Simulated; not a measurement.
# Ba2PdO2, a composed functional: a self-consistent calculation at fixed positions

Program: an electronic-structure code (development build), plane waves with its own PAW datasets. The cell is a crystal's, with a point defect. It was generated, and needn't be a real material.

## Input

Lengths are in Å, energies in eV and positions fractional. Keys for the starting density, mixing and convergence are left out.

```yaml
crystal:
  lattice:
    - [6.5e-05, -0.001977, 3.86139]
    - [-0.036403, -4.251979, 0.002102]
    - [6.774449, 2.186468, -1.931634]
  atoms:
    - { symbol: Ba, position: [0.336901, 0.363262, 0.694723] }
    - { symbol: Ba, position: [0.649242, 0.652432, 0.282372] }
    - { symbol: Pd, position: [0.988178, 0.959562, 0.975033], spin: 1.0 }
    - { symbol: O, position: [0.116538, 0.204781, 0.296142] }
    - { symbol: O, position: [0.814641, 0.827165, 0.689613] }
kpoints:
  mp_grid: { grid: [3, 3, 2], shift: [0, 0, 0] }
magnetization:
  spin_polarized: true
scf:
  occupations: { method: fermi_dirac }
hamiltonian:
  pseudopotentials: { kind: paw }
  xc:
    exchange: pbe
    correlation: pbe
    exx: { coeff: 0.211, omega: 0.289 }
basis:
  ecutwfc: 420
```

## Result

The hybrid ran on the mesh above. Its free energy and density were then corrected to a 5×5×3 mesh, by adding the change that a PBE run showed between the two meshes.

- Free energy: -20020.9194 eV per cell, -4004.1839 eV per atom (its zero depends on the PAW datasets)
- Valence electrons: 50
- k-points at the start of the run: 10
- Spin: collinear, with every site's spin moment under 0.01 μB

Electrons near each atom are the smooth valence density's integral over a sphere (radii in Å: Ba 1.40, Pd 1.40, O 0.95). The spheres may overlap, only waves up to 11 Å⁻¹ are summed, and the values aren't ionic charges.

| Atom | Electrons |
|---|---|
| Ba 1 | 7.38 |
| Ba 2 | 7.37 |
| Pd 3 | 17.46 |
| O 4 | 5.59 |
| O 5 | 5.66 |

Long-wave Fourier components of the smooth valence density, as its integral over the cell times exp(-iG·r), in electrons:

| h k l | d, Å | Re | Im |
|---|---|---|---|
| 0 0 1 | 6.755 | 8.26 | 2.08 |
| 0 1 -1 | 4.076 | 15.8 | 1.04 |
| 0 1 0 | 4.035 | 11.1 | 3.46 |
| 1 0 0 | 3.713 | 13.9 | 2.02 |
| 1 0 -1 | 3.713 | 13.0 | 0.08 |
| 0 0 2 | 3.378 | -2.54 | 2.25 |
| 0 1 -2 | 3.119 | 10.7 | -0.43 |
| 0 1 1 | 3.065 | 8.28 | 5.47 |
| 1 0 1 | 2.932 | 9.09 | 1.11 |
| 1 0 -2 | 2.931 | 8.54 | -4.41 |
| 1 1 -1 | 2.860 | 25.8 | 2.04 |
| 1 -1 0 | 2.857 | 25.3 | 1.25 |
| 1 1 -2 | 2.645 | 8.22 | 0.31 |
| 1 -1 1 | 2.643 | 7.76 | -0.85 |

This state isn't known to be the ground state.
